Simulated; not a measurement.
# Rh3Al3Tm3, r2SCAN: a self-consistent calculation at fixed positions

Program: an electronic-structure code (development build), plane waves with its own PAW datasets. The cell is a known structure type with other elements put in, at an estimated volume. It was generated, and needn't be a real material.

## Input

Lengths are in Å, energies in eV and positions fractional. Keys for the starting density, mixing and convergence are left out.

```yaml
crystal:
  lattice:
    - [3.54867965, 6.14649236, 0.0]
    - [-3.54867965, 6.14649236, 0.0]
    - [0.0, 0.0, 3.61408054]
  atoms:
    - { symbol: Rh, position: [0.0, 0.0, 0.5] }
    - { symbol: Al, position: [0.74116, 0.25884, 0.0] }
    - { symbol: Al, position: [0.25884, 0.0, 0.0] }
    - { symbol: Al, position: [0.0, 0.74116, 0.0] }
    - { symbol: Tm, position: [0.40473, 0.59527, 0.5] }
    - { symbol: Tm, position: [0.59527, 0.0, 0.5] }
    - { symbol: Tm, position: [0.0, 0.40473, 0.5] }
    - { symbol: Rh, position: [0.3333, 0.3334, 0.0] }
    - { symbol: Rh, position: [0.6667, 0.6666, 0.0] }
kpoints:
  mp_grid: { grid: [3, 3, 5], shift: [0.0, 0.0, 0.0] }
magnetization:
  spin_polarized: false
scf:
  occupations: { method: fermi_dirac }
  lower_state_search: standard
hamiltonian:
  pseudopotentials: { kind: paw }
  xc: r2scan
basis:
  ecutwfc: 500
```

## Result

- Free energy: -59639.9755 eV per cell, -6626.6639 eV per atom (its zero depends on the PAW datasets)
- Energy extrapolated to zero smearing: -59639.5257 eV per cell
- Valence electrons: 129
- k-points at the start of the run: 23 (the crystal's symmetry wasn't imposed)
- Spin: not polarised

Electrons near each atom are the smooth valence density's integral over a sphere (radii in Å: Rh 1.40, Al 1.40, Tm 1.40). The spheres may overlap, only waves up to 11 Å⁻¹ are summed, and the values aren't ionic charges.

| Atom | Electrons |
|---|---|
| Rh 1 | 16.57 |
| Al 2 | 2.30 |
| Al 3 | 2.30 |
| Al 4 | 2.30 |
| Tm 5 | 21.09 |
| Tm 6 | 21.09 |
| Tm 7 | 21.09 |
| Rh 8 | 16.49 |
| Rh 9 | 16.49 |

Long-wave Fourier components of the smooth valence density, as the integral over the cell of the density times exp(-iG·r), in electrons:

| h k l | d, Å | Re | Im |
|---|---|---|---|
| 0 1 0 | 6.146 | -11.6 | 0.00 |
| 1 0 0 | 6.146 | -11.6 | 0.00 |
| 1 1 0 | 6.146 | -11.6 | 0.00 |
| 0 0 1 | 3.614 | -36.9 | 0.00 |
| 1 -1 0 | 3.549 | 13.4 | 33.5 |
| 1 2 0 | 3.549 | 13.4 | 33.5 |
| 2 1 0 | 3.549 | 13.4 | -33.5 |
| 0 1 1 | 3.115 | -11.2 | 0.00 |
| 0 1 -1 | 3.115 | -11.2 | 0.00 |
| 1 0 1 | 3.115 | -11.2 | 0.00 |
| 1 0 -1 | 3.115 | -11.2 | 0.00 |
| 1 1 1 | 3.115 | -11.2 | 0.00 |
| 1 1 -1 | 3.115 | -11.2 | 0.00 |
| 0 2 0 | 3.073 | 27.1 | 0.00 |

This state isn't known to be the ground state. Spin polarisation was switched off, and a magnetic state may lie much lower.
